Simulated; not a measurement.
# Au2Cu3K3, PBE: a self-consistent calculation at fixed positions

Program: an electronic-structure code (development build), plane waves with its own PAW datasets. The cell is a known structure type with other elements put in, at an estimated volume. It was generated, and needn't be a real material.

## Input

Lengths are in Å, energies in eV and positions fractional. Keys for the starting density, mixing and convergence are left out.

```yaml
crystal:
  lattice:
    - [2.844809, 4.927348, 0.0]
    - [-2.844809, 4.927348, 0.0]
    - [0.0, -3.284899, 6.608043]
  atoms:
    - { symbol: Au, position: [0.7434, 0.7434, 0.2302] }
    - { symbol: Au, position: [0.2566, 0.2566, 0.7698] }
    - { symbol: Cu, position: [0.5, 0.5, 0.0] }
    - { symbol: Cu, position: [0.0, 0.5, 0.0] }
    - { symbol: Cu, position: [0.5, 0.0, 0.0] }
    - { symbol: K, position: [0.5, 0.5, 0.5] }
    - { symbol: K, position: [0.0925, 0.0925, 0.2775] }
    - { symbol: K, position: [0.9075, 0.9075, 0.7225] }
kpoints:
  mp_grid: { grid: [4, 4, 3], shift: [0.0, 0.0, 0.0] }
magnetization:
  spin_polarized: false
scf:
  occupations: { method: fermi_dirac }
  lower_state_search: "off"
hamiltonian:
  pseudopotentials: { kind: paw }
  xc: pbe
basis:
  ecutwfc: 420
```

## Result

- Free energy: -50784.4583 eV per cell, -6348.0573 eV per atom (its zero depends on the PAW datasets)
- Energy extrapolated to zero smearing: -50784.3921 eV per cell
- Valence electrons: 122
- k-points at the start of the run: 17
- Spin: not polarised

Electrons near each atom are the smooth valence density's integral over a sphere (radii in Å: Au 1.40, Cu 1.40, K 1.40). The spheres may overlap, only waves up to 11 Å⁻¹ are summed, and the values aren't ionic charges.

| Atom | Electrons |
|---|---|
| Au 1 | 18.21 |
| Au 2 | 18.21 |
| Cu 3 | 18.87 |
| Cu 4 | 18.87 |
| Cu 5 | 18.87 |
| K 6 | 7.85 |
| K 7 | 7.87 |
| K 8 | 7.87 |

Long-wave Fourier components of the smooth valence density, as its integral over the cell times exp(-iG·r), in electrons:

| h k l | d, Å | Re | Im |
|---|---|---|---|
| 0 0 1 | 6.608 | 47.5 | 0.00 |
| 1 1 -1 | 4.782 | -13.6 | 0.00 |
| 0 1 0 | 4.782 | -13.6 | 0.00 |
| 1 0 0 | 4.782 | -13.6 | 0.00 |
| 1 1 0 | 4.412 | -34.9 | 0.00 |
| 0 1 -1 | 4.412 | -34.9 | 0.00 |
| 1 0 -1 | 4.412 | -34.9 | 0.00 |
| 0 1 1 | 3.494 | 8.36 | 0.00 |
| 1 1 -2 | 3.494 | 8.35 | 0.00 |
| 1 0 1 | 3.494 | 8.36 | 0.00 |
| 0 0 2 | 3.304 | 16.1 | 0.00 |
| 0 1 -2 | 3.089 | -34.8 | 0.00 |
| 1 0 -2 | 3.089 | -34.8 | 0.00 |
| 1 1 1 | 3.089 | -34.8 | 0.00 |

This state isn't known to be the ground state.
